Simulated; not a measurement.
# Hg4P6Br2, r2SCAN with spin-orbit coupling: a self-consistent calculation at fixed positions

Program: an electronic-structure code (development build), plane waves with its own PAW datasets. The cell is a known structure type with other elements put in, at an estimated volume. It was generated, and needn't be a real material.

## Input

Lengths are in Å, energies in eV and positions fractional. Keys for the starting density, mixing and convergence are left out.

```yaml
crystal:
  lattice:
    - [4.064282, 4.573009, 0.0]
    - [4.064282, -4.573009, 0.0]
    - [1.3557, 0.0, -7.459912]
  atoms:
    - { symbol: Hg, position: [0.147, 0.853, 0.0] }
    - { symbol: Hg, position: [0.853, 0.147, 0.5] }
    - { symbol: Hg, position: [0.651, 0.357, 0.92] }
    - { symbol: Hg, position: [0.357, 0.651, 0.42] }
    - { symbol: P, position: [0.168, 0.092, 0.685] }
    - { symbol: P, position: [0.092, 0.168, 0.185] }
    - { symbol: P, position: [0.042, 0.458, 0.995] }
    - { symbol: P, position: [0.458, 0.042, 0.495] }
    - { symbol: P, position: [0.418, 0.338, 0.21] }
    - { symbol: P, position: [0.338, 0.418, 0.71] }
    - { symbol: Br, position: [0.623, 0.875, 0.93] }
    - { symbol: Br, position: [0.875, 0.623, 0.43] }
kpoints:
  mp_grid: { grid: [3, 3, 3], shift: [0.0, 0.0, 0.5] }
magnetization:
  noncollinear: true
  spin_orbit: true
scf:
  occupations: { method: fermi_dirac }
hamiltonian:
  pseudopotentials: { kind: paw_fr }
  xc: r2scan
basis:
  ecutwfc: 500
```

## Result

- Free energy: -65344.6889 eV per cell, -5445.3907 eV per atom (its zero depends on the PAW datasets)
- Energy extrapolated to zero smearing: -65344.6869 eV per cell
- Valence electrons: 124
- k-points at the start of the run: 10
- Spin: spinor wavefunctions, with every site's spin moment under 0.01 μB

Electrons near each atom are the smooth valence density's integral over a sphere (radii in Å: Hg 1.40, P 1.39, Br 1.40). The spheres may overlap, only waves up to 11 Å⁻¹ are summed, and the values aren't ionic charges.

| Atom | Electrons |
|---|---|
| Hg 1 | 18.65 |
| Hg 2 | 18.65 |
| Hg 3 | 18.64 |
| Hg 4 | 18.64 |
| P 5 | 4.73 |
| P 6 | 4.73 |
| P 7 | 4.53 |
| P 8 | 4.53 |
| P 9 | 4.53 |
| P 10 | 4.53 |
| Br 11 | 6.08 |
| Br 12 | 6.08 |

Long-wave Fourier components of the smooth valence density, as the integral over the cell of the density times exp(-iG·r), in electrons:

| h k l | d, Å | Re | Im |
|---|---|---|---|
| 0 1 0 | 6.021 | -0.33 | -4.01 |
| 1 0 0 | 6.021 | -0.33 | -4.01 |
| 0 1 1 | 5.027 | 9.89 | 5.09 |
| 1 0 1 | 5.027 | -9.89 | -5.09 |
| 1 -1 0 | 4.573 | -11.9 | 0.00 |
| 0 1 -1 | 4.404 | -10.7 | 0.19 |
| 1 0 -1 | 4.404 | 10.7 | -0.19 |
| 1 1 0 | 3.999 | 45.9 | -1.60 |
| 1 -1 1 | 3.899 | 9.92 | -43.1 |
| 1 -1 -1 | 3.899 | -9.92 | -43.1 |
| 0 0 2 | 3.730 | 46.8 | 24.8 |
| 0 1 2 | 3.381 | 0.67 | -7.70 |
| 1 0 2 | 3.381 | 0.67 | -7.70 |
| 0 2 0 | 3.010 | -10.7 | 0.29 |

This state isn't known to be the ground state.
